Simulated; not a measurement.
# Mn2Ca2Ge8, r2SCAN: a self-consistent calculation at fixed positions

Program: an electronic-structure code (development build), plane waves with its own PAW datasets. The cell is a known structure type with other elements put in, at an estimated volume. It was generated, and needn't be a real material.

## Input

Lengths are in Å, energies in eV and positions fractional. Keys for the starting density, mixing and convergence are left out.

```yaml
crystal:
  lattice:
    - [3.489817, 5.314794, 0.0]
    - [3.489817, -5.314794, 0.0]
    - [0.0, 0.0, -8.049347]
  atoms:
    - { symbol: Mn, position: [0.3601, 0.6399, 0.75] }
    - { symbol: Mn, position: [0.6399, 0.3601, 0.25] }
    - { symbol: Ca, position: [0.0, 0.0, 0.0] }
    - { symbol: Ca, position: [0.0, 0.0, 0.5] }
    - { symbol: Ge, position: [0.2496, 0.7504, 0.956] }
    - { symbol: Ge, position: [0.7504, 0.2496, 0.456] }
    - { symbol: Ge, position: [0.7504, 0.2496, 0.044] }
    - { symbol: Ge, position: [0.2496, 0.7504, 0.544] }
    - { symbol: Ge, position: [0.2281, 0.2843, 0.75] }
    - { symbol: Ge, position: [0.7719, 0.7157, 0.25] }
    - { symbol: Ge, position: [0.2843, 0.2281, 0.25] }
    - { symbol: Ge, position: [0.7157, 0.7719, 0.75] }
kpoints:
  mp_grid: { grid: [3, 3, 3], shift: [0.0, 0.0, 0.0] }
magnetization:
  spin_polarized: false
scf:
  occupations: { method: fermi_dirac }
  lower_state_search: "off"
hamiltonian:
  pseudopotentials: { kind: paw }
  xc: r2scan
basis:
  ecutwfc: 500
```

## Result

- Free energy: -45861.0037 eV per cell, -3821.7503 eV per atom (its zero depends on the PAW datasets)
- Energy extrapolated to zero smearing: -45860.8985 eV per cell
- Valence electrons: 162
- k-points at the start of the run: 8
- Spin: not polarised

Electrons near each atom are the smooth valence density's integral over a sphere (radii in Å: Mn 1.40, Ca 1.40, Ge 1.40). The spheres may overlap, only waves up to 11 Å⁻¹ are summed, and the values aren't ionic charges.

| Atom | Electrons |
|---|---|
| Mn 1 | 15.96 |
| Mn 2 | 15.96 |
| Ca 3 | 8.75 |
| Ca 4 | 8.75 |
| Ge 5 | 13.07 |
| Ge 6 | 13.07 |
| Ge 7 | 13.07 |
| Ge 8 | 13.07 |
| Ge 9 | 13.11 |
| Ge 10 | 13.11 |
| Ge 11 | 13.11 |
| Ge 12 | 13.11 |

Long-wave Fourier components of the smooth valence density, as its integral over the cell times exp(-iG·r), in electrons:

| h k l | d, Å | Re | Im |
|---|---|---|---|
| 0 1 0 | 5.834 | -2.62 | 0.00 |
| 1 0 0 | 5.834 | -2.62 | 0.00 |
| 1 -1 0 | 5.315 | 7.98 | 0.00 |
| 0 1 1 | 4.724 | -33.0 | 0.00 |
| 0 1 -1 | 4.724 | 33.0 | 0.00 |
| 1 0 1 | 4.724 | 33.0 | 0.00 |
| 1 0 -1 | 4.724 | -33.0 | 0.00 |
| 1 -1 1 | 4.435 | -40.8 | 0.00 |
| 1 -1 -1 | 4.435 | 40.8 | 0.00 |
| 0 0 2 | 4.025 | -17.5 | 0.00 |
| 1 1 0 | 3.490 | 35.9 | 0.00 |
| 0 1 2 | 3.313 | 27.9 | 0.00 |
| 0 1 -2 | 3.313 | 27.9 | 0.00 |
| 1 0 2 | 3.313 | 27.9 | 0.00 |

This state isn't known to be the ground state.
